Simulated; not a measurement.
# V2Cr4O8, a composed functional: a self-consistent calculation at fixed positions

Program: an electronic-structure code (development build), plane waves with its own PAW datasets. The cell is a known structure type with other elements put in, at an estimated volume. It was generated, and needn't be a real material.

## Input

Lengths are in Å, energies in eV and positions fractional. Keys for the starting density, mixing and convergence are left out.

```yaml
crystal:
  lattice:
    - [0.0, 4.09715052, 4.09715052]
    - [4.09715052, 0.0, 4.09715052]
    - [4.09715052, 4.09715052, 0.0]
  atoms:
    - { symbol: V, position: [0.125, 0.125, 0.125] }
    - { symbol: V, position: [0.875, 0.875, 0.875] }
    - { symbol: Cr, position: [0.5, 0.5, 0.5] }
    - { symbol: Cr, position: [0.0, 0.5, 0.5] }
    - { symbol: Cr, position: [0.5, 0.5, 0.0] }
    - { symbol: Cr, position: [0.5, 0.0, 0.5] }
    - { symbol: O, position: [0.2607, 0.2607, 0.2607] }
    - { symbol: O, position: [0.2821, 0.7393, 0.7393] }
    - { symbol: O, position: [0.2607, 0.2607, 0.7179] }
    - { symbol: O, position: [0.7393, 0.2821, 0.7393] }
    - { symbol: O, position: [0.7179, 0.2607, 0.2607] }
    - { symbol: O, position: [0.7393, 0.7393, 0.7393] }
    - { symbol: O, position: [0.2607, 0.7179, 0.2607] }
    - { symbol: O, position: [0.7393, 0.7393, 0.2821] }
kpoints:
  mp_grid: { grid: [4, 4, 4], shift: [0.0, 0.0, 0.0] }
magnetization:
  spin_polarized: false
scf:
  occupations: { method: fermi_dirac, width: 0.02 }
  lower_state_search: "off"
hamiltonian:
  pseudopotentials: { kind: paw }
  xc:
    exchange: { pbe: { weight: 1.0, kappa: 1.172, mu: 0.1302 } }
    correlation: { pbe: { weight: 1.0, beta: 0.042 } }
basis:
  ecutwfc: 420
```

## Result

- Free energy: -23692.8212 eV per cell, -1692.3444 eV per atom (its zero depends on the PAW datasets)
- Energy extrapolated to zero smearing: -23692.8020 eV per cell
- Valence electrons: 130
- k-points at the start of the run: 8
- Spin: not polarised

Electrons near each atom are the smooth valence density's integral over a sphere (radii in Å: V 1.40, Cr 1.40, O 0.95). The spheres may overlap, only waves up to 11 Å⁻¹ are summed, and the values aren't ionic charges.

| Atom | Electrons |
|---|---|
| V 1 | 12.87 |
| V 2 | 12.87 |
| Cr 3 | 14.48 |
| Cr 4 | 14.48 |
| Cr 5 | 14.48 |
| Cr 6 | 14.48 |
| O 7 | 5.78 |
| O 8 | 5.78 |
| O 9 | 5.78 |
| O 10 | 5.78 |
| O 11 | 5.78 |
| O 12 | 5.78 |
| O 13 | 5.78 |
| O 14 | 5.78 |

Long-wave Fourier components of the smooth valence density, as its integral over the cell times exp(-iG·r), in electrons:

| h k l | d, Å | Re | Im |
|---|---|---|---|
| 0 0 1 | 4.731 | -12.7 | 0.00 |
| 0 1 0 | 4.731 | -12.7 | 0.00 |
| 1 0 0 | 4.731 | -12.7 | 0.00 |
| 1 1 1 | 4.731 | 12.7 | 0.00 |
| 0 1 -1 | 2.897 | 16.8 | 0.00 |
| 1 0 -1 | 2.897 | 16.8 | 0.00 |
| 1 1 2 | 2.897 | -16.8 | 0.00 |
| 1 -1 0 | 2.897 | 16.8 | 0.00 |
| 1 2 1 | 2.897 | -16.8 | 0.00 |
| 2 1 1 | 2.897 | -16.8 | 0.00 |
| 0 1 2 | 2.471 | -25.4 | 0.00 |
| 0 2 1 | 2.471 | -25.4 | 0.00 |
| 1 0 2 | 2.471 | -25.4 | 0.00 |
| 1 1 -1 | 2.471 | 25.4 | 0.00 |

This state isn't known to be the ground state.
